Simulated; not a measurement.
# GaHGeCa, PBE: a self-consistent calculation at fixed positions

Program: an electronic-structure code (development build), plane waves with its own PAW datasets. The cell is strained, with displaced atoms. It was generated, and needn't be a real material.

## Input

Lengths are in Å, energies in eV and positions fractional. Keys for the starting density, mixing and convergence are left out.

```yaml
crystal:
  lattice:
    - [2.103252, 3.629821, -0.025679]
    - [-2.086144, 3.619944, -0.030868]
    - [0.005999, -0.037749, 4.917432]
  atoms:
    - { symbol: Ga, position: [0.690141, 0.671897, 0.56027] }
    - { symbol: H, position: [0.68008, 0.681082, 0.928039] }
    - { symbol: Ge, position: [0.328523, 0.34306, 0.399587] }
    - { symbol: Ca, position: [0.019253, 0.992734, 0.998769] }
kpoints:
  mp_grid: { grid: [5, 5, 4], shift: [0.5, 0.5, 0.5] }
magnetization:
  spin_polarized: false
scf:
  occupations: { method: fermi_dirac, width: 0.0774 }
  lower_state_search: "off"
hamiltonian:
  pseudopotentials: { kind: paw }
  xc: pbe
basis:
  ecutwfc: 420
```

## Result

- Free energy: -9912.3713 eV per cell, -2478.0928 eV per atom (its zero depends on the PAW datasets)
- Energy extrapolated to zero smearing: -9912.3711 eV per cell
- Valence electrons: 38
- k-points at the start of the run: 50
- Spin: not polarised

Electrons near each atom are the smooth valence density's integral over a sphere (radii in Å: Ga 1.40, H 0.66, Ge 1.40, Ca 1.40). The spheres may overlap, only waves up to 11 Å⁻¹ are summed, and the values aren't ionic charges.

| Atom | Electrons |
|---|---|
| Ga 1 | 12.18 |
| H 2 | 0.66 |
| Ge 3 | 13.05 |
| Ca 4 | 8.41 |

Long-wave Fourier components of the smooth valence density, as its integral over the cell times exp(-iG·r), in electrons:

| h k l | d, Å | Re | Im |
|---|---|---|---|
| 0 0 1 | 4.917 | -11.6 | -2.55 |
| 1 0 0 | 3.635 | -2.75 | -0.27 |
| 1 1 0 | 3.624 | -5.67 | 0.79 |
| 0 1 0 | 3.620 | -4.57 | 0.85 |
| 1 1 -1 | 2.939 | 6.35 | -1.71 |
| 1 0 -1 | 2.931 | 20.2 | -2.42 |
| 0 1 -1 | 2.929 | 21.3 | -1.57 |
| 1 0 1 | 2.915 | 3.51 | 0.32 |
| 0 1 1 | 2.901 | 5.41 | 1.37 |
| 1 1 1 | 2.896 | 21.6 | -0.94 |
| 0 0 2 | 2.458 | 13.5 | 3.08 |
| 2 1 0 | 2.097 | 18.6 | -3.19 |
| 1 -1 0 | 2.095 | 18.8 | -0.77 |
| 1 2 0 | 2.089 | 18.7 | -2.45 |

This state isn't known to be the ground state.
